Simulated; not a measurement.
# Ca2Sb6, r2SCAN: a self-consistent calculation at fixed positions

Program: an electronic-structure code (development build), plane waves with its own PAW datasets. The cell is a known structure type with other elements put in, then strained and with its atoms displaced. It was generated, and needn't be a real material.

## Input

Lengths are in Å, energies in eV and positions fractional. Keys for the starting density, mixing and convergence are left out.

```yaml
crystal:
  lattice:
    - [6.226347, 0.021646, -0.077582]
    - [1.553021, 6.237811, 0.059335]
    - [0.990921, 2.074741, 5.930581]
  atoms:
    - { symbol: Ca, position: [0.303903, 0.380384, 0.370874] }
    - { symbol: Ca, position: [0.690174, 0.603994, 0.624138] }
    - { symbol: Sb, position: [0.991938, 0.207014, 0.987616] }
    - { symbol: Sb, position: [0.994658, 0.78714, 0.017323] }
    - { symbol: Sb, position: [0.122854, 0.81925, 0.586213] }
    - { symbol: Sb, position: [0.858177, 0.188184, 0.417512] }
    - { symbol: Sb, position: [0.402845, 0.191979, 0.916509] }
    - { symbol: Sb, position: [0.58969, 0.799439, 0.092858] }
kpoints:
  mp_grid: { grid: [3, 3, 3], shift: [0.0, 0.0, 0.0] }
magnetization:
  spin_polarized: false
scf:
  occupations: { method: fermi_dirac }
  lower_state_search: "off"
hamiltonian:
  pseudopotentials: { kind: paw }
  xc: r2scan
basis:
  ecutwfc: 500
```

## Result

- Free energy: -42639.0815 eV per cell, -5329.8852 eV per atom (its zero depends on the PAW datasets)
- Energy extrapolated to zero smearing: -42639.0707 eV per cell
- Valence electrons: 110
- k-points at the start of the run: 14
- Spin: not polarised

Electrons near each atom are the smooth valence density's integral over a sphere (radii in Å: Ca 1.40, Sb 1.40). The spheres may overlap, only waves up to 11 Å⁻¹ are summed, and the values aren't ionic charges.

| Atom | Electrons |
|---|---|
| Ca 1 | 8.36 |
| Ca 2 | 8.37 |
| Sb 3 | 13.38 |
| Sb 4 | 13.41 |
| Sb 5 | 13.35 |
| Sb 6 | 13.35 |
| Sb 7 | 13.48 |
| Sb 8 | 13.50 |

Long-wave Fourier components of the smooth valence density, as its integral over the cell times exp(-iG·r), in electrons:

| h k l | d, Å | Re | Im |
|---|---|---|---|
| 1 0 0 | 6.026 | 15.7 | 1.50 |
| 0 0 1 | 5.916 | 13.6 | -0.96 |
| 0 1 0 | 5.859 | 12.5 | -0.51 |
| 0 1 1 | 5.128 | 8.58 | 0.74 |
| 1 1 0 | 4.721 | 4.47 | -0.12 |
| 1 1 1 | 4.461 | -24.3 | 0.43 |
| 1 0 1 | 4.360 | 2.25 | 0.22 |
| 1 0 -1 | 4.095 | -8.66 | -1.39 |
| 1 -1 0 | 3.821 | 13.1 | -0.99 |
| 0 1 -1 | 3.595 | 13.7 | 0.25 |
| 1 -1 -1 | 3.516 | -13.6 | 0.47 |
| 1 1 -1 | 3.217 | -21.1 | -1.16 |
| 0 1 2 | 3.100 | 51.6 | -0.91 |
| 0 2 1 | 3.075 | -10.6 | 0.07 |

This state isn't known to be the ground state.
